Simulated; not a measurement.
# N4Cl4Sr8, r2SCAN: a self-consistent calculation at fixed positions

Program: an electronic-structure code (development build), plane waves with its own PAW datasets. The cell is a slab in vacuum. It was generated, and needn't be a real material.

## Input

Lengths are in Å, energies in eV and positions fractional. Keys for the starting density, mixing and convergence are left out.

```yaml
crystal:
  lattice:
    - [3.911259, 0.0, 0.0]
    - [1.594602, 7.093145, 0.0]
    - [0.0, 0.0, 29.63904826]
  atoms:
    - { symbol: "N", position: [0.824204, 0.547085, 0.34685795] }
    - { symbol: "N", position: [0.21206, 0.585957, 0.45411619] }
    - { symbol: "N", position: [0.604347, 0.66816, 0.55911523] }
    - { symbol: "N", position: [0.139339, 0.686092, 0.68895548] }
    - { symbol: Cl, position: [0.144302, 0.980713, 0.28678384] }
    - { symbol: Cl, position: [0.418191, 0.081867, 0.41029109] }
    - { symbol: Cl, position: [0.977724, 0.124553, 0.5165569] }
    - { symbol: Cl, position: [0.428524, 0.176363, 0.63828313] }
    - { symbol: Sr, position: [0.383134, 0.331903, 0.32187496] }
    - { symbol: Sr, position: [0.857915, 0.386478, 0.42850905] }
    - { symbol: Sr, position: [0.2607, 0.464727, 0.53622366] }
    - { symbol: Sr, position: [0.822973, 0.484879, 0.65454976] }
    - { symbol: Sr, position: [0.09519, 0.721307, 0.38064959] }
    - { symbol: Sr, position: [0.624165, 0.797906, 0.48682227] }
    - { symbol: Sr, position: [0.134484, 0.846724, 0.60942769] }
    - { symbol: Sr, position: [0.493774, 0.921861, 0.71321616] }
kpoints:
  mp_grid: { grid: [5, 3, 1], shift: [0.0, 0.0, 0.0] }
magnetization:
  spin_polarized: false
scf:
  occupations: { method: fermi_dirac, width: 0.045 }
  lower_state_search: "off"
hamiltonian:
  pseudopotentials: { kind: paw }
  xc: r2scan
efield:
  axis: 3
  dipole_correction: true
  amplitude: 0.026
basis:
  ecutwfc: 500
```

## Result

- Free energy: -34333.9480 eV per cell, -2145.8717 eV per atom (its zero depends on the PAW datasets)
- Energy extrapolated to zero smearing: -34333.9266 eV per cell
- Valence electrons: 128
- k-points at the start of the run: 8
- Spin: not polarised

Electrons near each atom are the smooth valence density's integral over a sphere (radii in Å: N 1.02, Cl 1.28, Sr 1.40). The spheres may overlap, only waves up to 11 Å⁻¹ are summed, and the values aren't ionic charges.

| Atom | Electrons |
|---|---|
| N 1 | 4.74 |
| N 2 | 4.80 |
| N 3 | 4.74 |
| N 4 | 4.66 |
| Cl 5 | 6.17 |
| Cl 6 | 6.28 |
| Cl 7 | 6.25 |
| Cl 8 | 6.29 |
| Sr 9 | 8.02 |
| Sr 10 | 8.21 |
| Sr 11 | 8.20 |
| Sr 12 | 8.13 |
| Sr 13 | 8.37 |
| Sr 14 | 8.17 |
| Sr 15 | 8.12 |
| Sr 16 | 8.05 |

Long-wave Fourier components of the smooth valence density, as the integral over the cell of the density times exp(-iG·r), in electrons:

| h k l | d, Å | Re | Im |
|---|---|---|---|
| 0 0 1 | 29.639 | -88.5 | 1.94 |
| 0 0 2 | 14.819 | 13.5 | 1.00 |
| 0 0 3 | 9.880 | 23.9 | -6.01 |
| 0 0 4 | 7.410 | -9.36 | 7.19 |
| 0 1 0 | 7.093 | -8.22 | 12.5 |
| 0 1 1 | 6.898 | 1.29 | -4.28 |
| 0 1 -1 | 6.898 | 20.5 | -12.8 |
| 0 1 2 | 6.398 | -3.90 | -3.53 |
| 0 1 -2 | 6.398 | -17.2 | 7.31 |
| 0 0 5 | 5.928 | -13.2 | -3.47 |
| 0 1 3 | 5.762 | 2.87 | 2.86 |
| 0 1 -3 | 5.762 | -3.67 | -3.16 |
| 0 1 4 | 5.124 | 4.67 | 2.75 |
| 0 1 -4 | 5.124 | 14.4 | 0.93 |

This state isn't known to be the ground state.
